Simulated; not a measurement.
# Ge2Rh2Tb, a composed functional: a self-consistent calculation at fixed positions

Program: an electronic-structure code (development build), plane waves with its own PAW datasets. The cell is a known structure type with other elements put in, at an estimated volume. It was generated, and needn't be a real material.

## Input

Lengths are in Å, energies in eV and positions fractional. Keys for the starting density, mixing and convergence are left out.

```yaml
crystal:
  lattice:
    - [0.0, 4.172109, 0.0]
    - [4.172109, 0.0, 0.0]
    - [2.086054, 2.086054, -4.865319]
  atoms:
    - { symbol: Ge, position: [0.38, 0.38, 0.24] }
    - { symbol: Ge, position: [0.62, 0.62, 0.76] }
    - { symbol: Rh, position: [0.75, 0.25, 0.5] }
    - { symbol: Rh, position: [0.25, 0.75, 0.5] }
    - { symbol: Tb, position: [0.0, 0.0, 0.0] }
kpoints:
  mp_grid: { grid: [5, 5, 4], shift: [0.0, 0.0, 0.0] }
magnetization:
  spin_polarized: false
scf:
  occupations: { method: fermi_dirac }
  lower_state_search: "off"
hamiltonian:
  pseudopotentials: { kind: paw }
  xc: { exchange: pbe, correlation: pbe }
basis:
  ecutwfc: 420
```

## Result

- Free energy: -31338.5260 eV per cell, -6267.7052 eV per atom (its zero depends on the PAW datasets)
- Energy extrapolated to zero smearing: -31338.0902 eV per cell
- Valence electrons: 81
- k-points at the start of the run: 33
- Spin: not polarised

Electrons near each atom are the smooth valence density's integral over a sphere (radii in Å: Ge 1.40, Rh 1.40, Tb 1.40). The spheres may overlap, only waves up to 11 Å⁻¹ are summed, and the values aren't ionic charges.

| Atom | Electrons |
|---|---|
| Ge 1 | 13.55 |
| Ge 2 | 13.55 |
| Rh 3 | 16.56 |
| Rh 4 | 16.56 |
| Tb 5 | 16.90 |

Long-wave Fourier components of the smooth valence density, as its integral over the cell times exp(-iG·r), in electrons:

| h k l | d, Å | Re | Im |
|---|---|---|---|
| 0 0 1 | 4.865 | -11.5 | 0.00 |
| 0 1 0 | 3.834 | -2.25 | 0.00 |
| 0 1 1 | 3.834 | -2.25 | 0.00 |
| 1 0 0 | 3.834 | -2.25 | 0.00 |
| 1 0 1 | 3.834 | -2.25 | 0.00 |
| 1 1 1 | 2.950 | 9.47 | 0.00 |
| 1 -1 0 | 2.950 | 9.47 | 0.00 |
| 0 1 2 | 2.561 | 21.3 | 0.00 |
| 0 1 -1 | 2.561 | 21.3 | 0.00 |
| 1 0 2 | 2.561 | 21.3 | 0.00 |
| 1 0 -1 | 2.561 | 21.3 | 0.00 |
| 1 1 0 | 2.523 | 29.2 | 0.00 |
| 1 1 2 | 2.523 | 29.2 | 0.00 |
| 1 -1 1 | 2.523 | 29.2 | 0.00 |

This state isn't known to be the ground state.
